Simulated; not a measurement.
# As2Li2O6, a composed functional: a self-consistent calculation at fixed positions

Program: an electronic-structure code (development build), plane waves with its own PAW datasets. The cell is strained, with displaced atoms. It was generated, and needn't be a real material.

## Input

Lengths are in Å, energies in eV and positions fractional. Keys for the starting density, mixing and convergence are left out.

```yaml
crystal:
  lattice:
    - [2.509417, 4.165338, -0.033291]
    - [-2.245637, 4.013044, 0.061217]
    - [-0.181032, -2.710243, 4.600939]
  atoms:
    - { symbol: As, position: [0.33588, 0.333321, 0.012798] }
    - { symbol: As, position: [0.67446, 0.648568, 0.988023] }
    - { symbol: Li, position: [0.141049, 0.133114, 0.415465] }
    - { symbol: Li, position: [0.873383, 0.857838, 0.582644] }
    - { symbol: O, position: [0.310957, 0.541856, 0.770423] }
    - { symbol: O, position: [0.941564, 0.289273, 0.78701] }
    - { symbol: O, position: [0.555941, 0.947025, 0.791144] }
    - { symbol: O, position: [0.701879, 0.436864, 0.203895] }
    - { symbol: O, position: [0.062984, 0.689321, 0.21151] }
    - { symbol: O, position: [0.44012, 0.069658, 0.206927] }
kpoints:
  mp_grid: { grid: [5, 5, 4], shift: [0.0, 0.5, 0.0] }
magnetization:
  spin_polarized: false
scf:
  occupations: { method: fermi_dirac }
  lower_state_search: "off"
hamiltonian:
  pseudopotentials: { kind: paw }
  xc: { exchange: r2scan, correlation: pbe }
basis:
  ecutwfc: 500
```

## Result

- Free energy: -13551.5462 eV per cell, -1355.1546 eV per atom (its zero depends on the PAW datasets)
- Energy extrapolated to zero smearing: -13551.5462 eV per cell
- Valence electrons: 72
- k-points at the start of the run: 51
- Spin: not polarised

Electrons near each atom are the smooth valence density's integral over a sphere (radii in Å: As 1.40, Li 1.40, O 0.95). The spheres may overlap, only waves up to 11 Å⁻¹ are summed, and the values aren't ionic charges.

| Atom | Electrons |
|---|---|
| As 1 | 17.16 |
| As 2 | 16.96 |
| Li 3 | 3.32 |
| Li 4 | 3.39 |
| O 5 | 5.92 |
| O 6 | 5.94 |
| O 7 | 5.94 |
| O 8 | 5.99 |
| O 9 | 5.95 |
| O 10 | 6.00 |

Long-wave Fourier components of the smooth valence density, as the integral over the cell of the density times exp(-iG·r), in electrons:

| h k l | d, Å | Re | Im |
|---|---|---|---|
| 0 0 1 | 4.607 | 27.6 | 0.17 |
| 1 0 0 | 4.003 | -11.7 | 0.10 |
| 1 1 -1 | 3.906 | -12.8 | -1.24 |
| 0 1 0 | 3.875 | -12.8 | -1.99 |
| 1 0 -1 | 3.655 | -12.9 | 1.41 |
| 1 1 0 | 3.529 | -13.5 | 0.36 |
| 0 1 -1 | 3.401 | -13.3 | -1.57 |
| 0 1 1 | 2.664 | -12.5 | -0.78 |
| 1 0 1 | 2.634 | -12.2 | 0.69 |
| 1 1 -2 | 2.626 | -13.2 | -0.49 |
| 2 1 -1 | 2.429 | 8.06 | 0.04 |
| 1 -1 0 | 2.372 | 9.52 | -1.73 |
| 1 0 -2 | 2.347 | -4.87 | 0.44 |
| 0 0 2 | 2.304 | -1.56 | -1.27 |

This state isn't known to be the ground state.
